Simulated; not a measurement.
# ZrF6Cs2, ωPBEh: a self-consistent calculation at fixed positions

Program: an electronic-structure code (development build), plane waves with its own PAW datasets. The cell matches entry 1534287 of the Crystallography Open Database, at 1.041 times its volume per atom.

## Input

Lengths are in Å, energies in eV and positions fractional. Keys for the starting density, mixing and convergence are left out.

```yaml
crystal:
  lattice:
    - [3.248185, 5.626019, 0.0]
    - [-3.248185, 5.626019, 0.0]
    - [0.0, 0.0, 5.077506]
  atoms:
    - { symbol: Zr, position: [0.0, 0.0, 0.0] }
    - { symbol: F, position: [0.16, 0.68, 0.198] }
    - { symbol: F, position: [0.16, 0.16, 0.198] }
    - { symbol: F, position: [0.68, 0.16, 0.198] }
    - { symbol: F, position: [0.84, 0.32, 0.802] }
    - { symbol: F, position: [0.32, 0.84, 0.802] }
    - { symbol: F, position: [0.84, 0.84, 0.802] }
    - { symbol: Cs, position: [0.3333, 0.3334, 0.692] }
    - { symbol: Cs, position: [0.6667, 0.6666, 0.308] }
kpoints:
  mp_grid: { grid: [2, 2, 3], shift: [0, 0, 0] }
magnetization:
  spin_polarized: false
scf:
  occupations: { method: fermi_dirac }
hamiltonian:
  pseudopotentials: { kind: paw }
  xc: wpbeh
basis:
  ecutwfc: 420
```

## Result

The hybrid ran on the mesh above. Its free energy and density were then corrected to a 3×3×4 mesh, by adding the change that a PBE run showed between the two meshes.

- Free energy: -20393.5308 eV per cell, -2265.9479 eV per atom (its zero depends on the PAW datasets)
- Valence electrons: 72
- k-points at the start of the run: 6
- Spin: not polarised

Electrons near each atom are the smooth valence density's integral over a sphere (radii in Å: Zr 1.40, F 0.96, Cs 1.40). The spheres may overlap, only waves up to 11 Å⁻¹ are summed, and the values aren't ionic charges.

| Atom | Electrons |
|---|---|
| Zr 1 | 10.15 |
| F 2 | 6.74 |
| F 3 | 6.74 |
| F 4 | 6.74 |
| F 5 | 6.74 |
| F 6 | 6.74 |
| F 7 | 6.74 |
| Cs 8 | 6.69 |
| Cs 9 | 6.69 |

Long-wave Fourier components of the smooth valence density, as its integral over the cell times exp(-iG·r), in electrons:

| h k l | d, Å | Re | Im |
|---|---|---|---|
| 0 1 0 | 5.626 | 11.3 | 0.00 |
| 1 0 0 | 5.626 | 11.3 | 0.00 |
| 1 1 0 | 5.626 | 11.3 | 0.00 |
| 0 0 1 | 5.077 | 17.1 | 0.00 |
| 0 1 1 | 3.769 | 9.13 | 0.00 |
| 0 1 -1 | 3.769 | 13.2 | 0.00 |
| 1 0 1 | 3.769 | 9.13 | 0.00 |
| 1 0 -1 | 3.769 | 13.2 | 0.00 |
| 1 1 1 | 3.769 | 13.2 | 0.00 |
| 1 1 -1 | 3.769 | 9.13 | 0.00 |
| 1 2 0 | 3.248 | 1.76 | 0.00 |
| 1 -1 0 | 3.248 | 1.76 | 0.00 |
| 2 1 0 | 3.248 | 1.76 | 0.00 |
| 0 2 0 | 2.813 | -13.2 | 0.00 |

This state isn't known to be the ground state.
